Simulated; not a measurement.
# CsSbF6, r2SCAN: a self-consistent calculation at fixed positions

Program: an electronic-structure code (development build), plane waves with its own PAW datasets. The cell is strained, with displaced atoms. It was generated, and needn't be a real material.

## Input

Lengths are in Å, energies in eV and positions fractional. Keys for the starting density, mixing and convergence are left out.

```yaml
crystal:
  lattice:
    - [3.971399, 2.404419, 2.791542]
    - [-3.958425, 2.440466, 2.743053]
    - [0.037705, -4.755652, 2.693359]
  atoms:
    - { symbol: Cs, position: [0.49376, 0.534204, 0.490969] }
    - { symbol: Sb, position: [0.014448, 0.992715, 0.017414] }
    - { symbol: F, position: [0.161494, 0.257442, 0.914365] }
    - { symbol: F, position: [0.934252, 0.20079, 0.299905] }
    - { symbol: F, position: [0.294951, 0.937006, 0.213253] }
    - { symbol: F, position: [0.783634, 0.734317, 0.095514] }
    - { symbol: F, position: [0.080496, 0.810205, 0.71785] }
    - { symbol: F, position: [0.714253, 0.082065, 0.807371] }
kpoints:
  mp_grid: { grid: [4, 4, 4], shift: [0.0, 0.5, 0.0] }
magnetization:
  spin_polarized: false
scf:
  occupations: { method: fermi_dirac }
  lower_state_search: "off"
hamiltonian:
  pseudopotentials: { kind: paw }
  xc: r2scan
total_charge: 2
basis:
  ecutwfc: 500
```

## Result

- Free energy: -17045.0396 eV per cell, -2130.6299 eV per atom (its zero depends on the PAW datasets)
- Energy extrapolated to zero smearing: -17044.8302 eV per cell
- Valence electrons: 64
- k-points at the start of the run: 32
- Spin: not polarised

Electrons near each atom are the smooth valence density's integral over a sphere (radii in Å: Cs 1.40, Sb 1.40, F 0.96). The spheres may overlap, only waves up to 11 Å⁻¹ are summed, and the values aren't ionic charges.

| Atom | Electrons |
|---|---|
| Cs 1 | 6.51 |
| Sb 2 | 14.45 |
| F 3 | 6.69 |
| F 4 | 6.60 |
| F 5 | 6.69 |
| F 6 | 6.57 |
| F 7 | 6.62 |
| F 8 | 6.50 |

Long-wave Fourier components of the smooth valence density, as its integral over the cell times exp(-iG·r), in electrons:

| h k l | d, Å | Re | Im |
|---|---|---|---|
| 0 0 1 | 5.352 | 17.0 | -2.04 |
| 1 0 0 | 5.348 | 18.8 | -0.96 |
| 0 1 0 | 5.315 | 20.8 | 0.93 |
| 0 1 -1 | 4.113 | 15.7 | 0.15 |
| 1 0 -1 | 4.080 | 15.3 | -0.10 |
| 1 -1 0 | 3.965 | 16.1 | 1.07 |
| 1 1 0 | 3.602 | 13.5 | -4.30 |
| 1 0 1 | 3.543 | 13.5 | 0.65 |
| 0 1 1 | 3.503 | 15.2 | -1.27 |
| 1 1 -1 | 3.315 | 11.9 | -1.51 |
| 1 -1 1 | 3.209 | 12.1 | -2.90 |
| 1 -1 -1 | 3.163 | 12.2 | 1.12 |
| 1 1 1 | 2.742 | -18.3 | 0.45 |
| 0 0 2 | 2.676 | -2.80 | 0.28 |

This state isn't known to be the ground state.
